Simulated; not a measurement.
# Ce4N2Cl6, PBE: a self-consistent calculation at fixed positions

Program: an electronic-structure code (development build), plane waves with its own PAW datasets. The cell is disordered. It was generated, and needn't be a real material.

## Input

Lengths are in Å, energies in eV and positions fractional. Keys for the starting density, mixing and convergence are left out.

```yaml
crystal:
  lattice:
    - [7.57768, 0.790025, -0.907187]
    - [-0.547027, 6.329169, 0.449799]
    - [-1.706951, 0.259698, 6.458505]
  atoms:
    - { symbol: Ce, position: [0.333513, 0.527214, 0.278404] }
    - { symbol: Ce, position: [0.742195, 0.598065, 0.781417] }
    - { symbol: Ce, position: [0.021544, 0.075465, 0.931334] }
    - { symbol: Ce, position: [0.901078, 0.315777, 0.352129] }
    - { symbol: "N", position: [0.990085, 0.748281, 0.256538] }
    - { symbol: "N", position: [0.539967, 0.113249, 0.81053] }
    - { symbol: Cl, position: [0.642744, 0.058162, 0.542281] }
    - { symbol: Cl, position: [0.444308, 0.155778, 0.08257] }
    - { symbol: Cl, position: [0.307832, 0.005809, 0.403912] }
    - { symbol: Cl, position: [0.56195, 0.80613, 0.0599] }
    - { symbol: Cl, position: [0.03466, 0.784999, 0.599153] }
    - { symbol: Cl, position: [0.305916, 0.365174, 0.722858] }
kpoints:
  mp_grid: { grid: [3, 3, 3], shift: [0.5, 0.5, 0.5] }
magnetization:
  spin_polarized: false
scf:
  occupations: { method: fermi_dirac, width: 0.0237 }
  lower_state_search: "off"
hamiltonian:
  pseudopotentials: { kind: paw }
  xc: pbe
basis:
  ecutwfc: 420
```

## Result

- Free energy: -33546.4663 eV per cell, -2795.5389 eV per atom (its zero depends on the PAW datasets)
- Energy extrapolated to zero smearing: -33546.4120 eV per cell
- Valence electrons: 100
- k-points at the start of the run: 14
- Spin: not polarised

Electrons near each atom are the smooth valence density's integral over a sphere (radii in Å: Ce 1.40, N 1.02, Cl 1.28). The spheres may overlap, only waves up to 11 Å⁻¹ are summed, and the values aren't ionic charges.

| Atom | Electrons |
|---|---|
| Ce 1 | 9.19 |
| Ce 2 | 9.22 |
| Ce 3 | 9.22 |
| Ce 4 | 9.21 |
| N 5 | 4.39 |
| N 6 | 4.31 |
| Cl 7 | 6.23 |
| Cl 8 | 6.29 |
| Cl 9 | 6.23 |
| Cl 10 | 6.20 |
| Cl 11 | 6.16 |
| Cl 12 | 6.21 |

Long-wave Fourier components of the smooth valence density, as its integral over the cell times exp(-iG·r), in electrons:

| h k l | d, Å | Re | Im |
|---|---|---|---|
| 1 0 0 | 7.138 | -1.10 | -0.76 |
| 0 1 0 | 6.304 | 5.59 | -4.35 |
| 0 0 1 | 6.168 | -1.21 | -1.59 |
| 1 0 -1 | 5.846 | 4.50 | 2.32 |
| 1 1 0 | 4.873 | -5.98 | 3.98 |
| 0 1 1 | 4.759 | 4.84 | 2.82 |
| 1 -1 0 | 4.590 | 1.85 | -4.14 |
| 1 -1 -1 | 4.481 | 4.03 | -8.15 |
| 0 1 -1 | 4.126 | 2.48 | -3.04 |
| 1 1 -1 | 4.116 | -0.62 | -0.96 |
| 1 0 1 | 3.998 | -13.4 | 0.47 |
| 2 0 -1 | 3.740 | -2.74 | 0.86 |
| 1 1 1 | 3.586 | -4.96 | -10.4 |
| 2 0 0 | 3.569 | 8.65 | 6.68 |

This state isn't known to be the ground state.
